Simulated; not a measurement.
# Ga2Sn2O6, a composed functional: a self-consistent calculation at fixed positions

Program: an electronic-structure code (development build), plane waves with its own PAW datasets. The cell is a known structure type with other elements put in, at an estimated volume. It was generated, and needn't be a real material.

## Input

Lengths are in Å, energies in eV and positions fractional. Keys for the starting density, mixing and convergence are left out.

```yaml
crystal:
  lattice:
    - [0.0, 6.011183, 0.0]
    - [5.531649, -3.005592, 0.0]
    - [0.0, 0.0, -2.737843]
  atoms:
    - { symbol: Ga, position: [0.5, 0.5, 0.0] }
    - { symbol: Ga, position: [0.0, 0.5, 0.0] }
    - { symbol: Sn, position: [0.0, 0.0, 0.0] }
    - { symbol: Sn, position: [0.5, 0.0, 0.5] }
    - { symbol: O, position: [0.702, 0.0, 0.0] }
    - { symbol: O, position: [0.298, 0.0, 0.0] }
    - { symbol: O, position: [0.336, 0.672, 0.5] }
    - { symbol: O, position: [0.664, 0.328, 0.5] }
    - { symbol: O, position: [0.115, 0.23, 0.5] }
    - { symbol: O, position: [0.885, 0.77, 0.5] }
kpoints:
  mp_grid: { grid: [2, 2, 5], shift: [0, 0, 0] }
magnetization:
  spin_polarized: false
scf:
  occupations: { method: gaussian, width: 0.0189 }
hamiltonian:
  pseudopotentials: { kind: paw }
  xc: { exchange: pbe, correlation: pbe, exx: { coeff: 0.441 } }
basis:
  ecutwfc: 420
```

## Result

The hybrid ran on the mesh above. Its free energy and density were then corrected to a 4×3×7 mesh, by adding the change that a PBE run showed between the two meshes.

- Free energy: -23018.0961 eV per cell, -2301.8096 eV per atom (its zero depends on the PAW datasets)
- Valence electrons: 90
- k-points at the start of the run: 9
- Spin: not polarised

Electrons near each atom are the smooth valence density's integral over a sphere (radii in Å: Ga 1.40, Sn 1.40, O 0.95). The spheres may overlap, only waves up to 11 Å⁻¹ are summed, and the values aren't ionic charges.

| Atom | Electrons |
|---|---|
| Ga 1 | 11.82 |
| Ga 2 | 11.82 |
| Sn 3 | 14.94 |
| Sn 4 | 15.09 |
| O 5 | 6.28 |
| O 6 | 6.28 |
| O 7 | 5.90 |
| O 8 | 5.90 |
| O 9 | 6.00 |
| O 10 | 6.00 |

Long-wave Fourier components of the smooth valence density, as its integral over the cell times exp(-iG·r), in electrons:

| h k l | d, Å | Re | Im |
|---|---|---|---|
| 0 1 0 | 5.532 | 7.57 | 0.00 |
| 1 0 0 | 5.282 | -0.67 | 0.00 |
| 1 -1 0 | 5.282 | -0.67 | 0.00 |
| 1 1 0 | 3.143 | 1.29 | 0.00 |
| 1 -2 0 | 3.143 | 1.30 | 0.00 |
| 2 -1 0 | 3.006 | 8.91 | 0.00 |
| 0 2 0 | 2.766 | 27.9 | 0.00 |
| 0 0 1 | 2.738 | 8.64 | 0.00 |
| 2 0 0 | 2.641 | 21.6 | 0.00 |
| 2 -2 0 | 2.641 | 21.6 | 0.00 |
| 0 1 1 | 2.454 | -5.42 | 0.00 |
| 0 1 -1 | 2.454 | -5.42 | 0.00 |
| 1 0 1 | 2.431 | 9.17 | 0.00 |
| 1 0 -1 | 2.431 | 9.17 | 0.00 |

This state isn't known to be the ground state.
